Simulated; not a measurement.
# PdCoO2, PBE with spin-orbit coupling: a self-consistent calculation at fixed positions

Program: an electronic-structure code (development build), plane waves with its own PAW datasets. The cell matches entry 4515175 of the Crystallography Open Database, at 0.998 times its volume per atom.

## Input

Lengths are in Å, energies in eV and positions fractional. Keys for the starting density, mixing and convergence are left out.

```yaml
crystal:
  lattice:
    - [1.421321, 2.461799, 0.0]
    - [-1.421321, 2.461799, 0.0]
    - [0.0, -1.641199, 5.955062]
  atoms:
    - { symbol: Pd, position: [0.0, 0.0, 0.0], spin: 1, spin_axis: [0.0, -0.26569, 0.96406] }
    - { symbol: Co, position: [0.5, 0.5, 0.5], spin: 3, spin_axis: [0.0, -0.26569, 0.96406] }
    - { symbol: O, position: [0.11215, 0.11215, 0.33645] }
    - { symbol: O, position: [0.88785, 0.88785, 0.66355] }
kpoints:
  mp_grid: { grid: [7, 7, 3], shift: [0.0, 0.0, 0.0] }
magnetization:
  noncollinear: true
  spin_orbit: true
scf:
  occupations: { method: fermi_dirac }
hamiltonian:
  pseudopotentials: { kind: paw_fr }
  xc: pbe
basis:
  ecutwfc: 420
```

## Result

- Free energy: -13234.6234 eV per cell, -3308.6559 eV per atom (its zero depends on the PAW datasets)
- Energy extrapolated to zero smearing: -13234.5980 eV per cell
- Valence electrons: 47
- k-points at the start of the run: 44
- Spin: spinor wavefunctions, with every site's spin moment under 0.01 μB

Electrons near each atom are the smooth valence density's integral over a sphere (radii in Å: Pd 1.40, Co 1.39, O 0.95). The spheres may overlap, only waves up to 11 Å⁻¹ are summed, and the values aren't ionic charges.

| Atom | Electrons |
|---|---|
| Pd 1 | 17.40 |
| Co 2 | 17.93 |
| O 3 | 5.72 |
| O 4 | 5.72 |

Long-wave Fourier components of the smooth valence density, as its integral over the cell times exp(-iG·r), in electrons:

| h k l | d, Å | Re | Im |
|---|---|---|---|
| 0 0 1 | 5.955 | -5.30 | 0.00 |
| 0 0 2 | 2.978 | 20.0 | 0.00 |
| 0 1 0 | 2.439 | 4.09 | 0.00 |
| 1 0 0 | 2.439 | 4.09 | 0.00 |
| 1 1 -1 | 2.439 | 4.09 | 0.00 |
| 0 1 -1 | 2.373 | 21.3 | 0.00 |
| 1 0 -1 | 2.373 | 21.3 | 0.00 |
| 1 1 0 | 2.373 | 21.3 | 0.00 |
| 0 1 1 | 2.156 | 12.2 | 0.00 |
| 1 0 1 | 2.156 | 12.2 | 0.00 |
| 1 1 -2 | 2.156 | 12.2 | 0.00 |
| 0 1 -2 | 2.027 | -7.74 | 0.00 |
| 1 0 -2 | 2.027 | -7.74 | 0.00 |
| 1 1 1 | 2.027 | -7.74 | 0.00 |

This state isn't known to be the ground state.
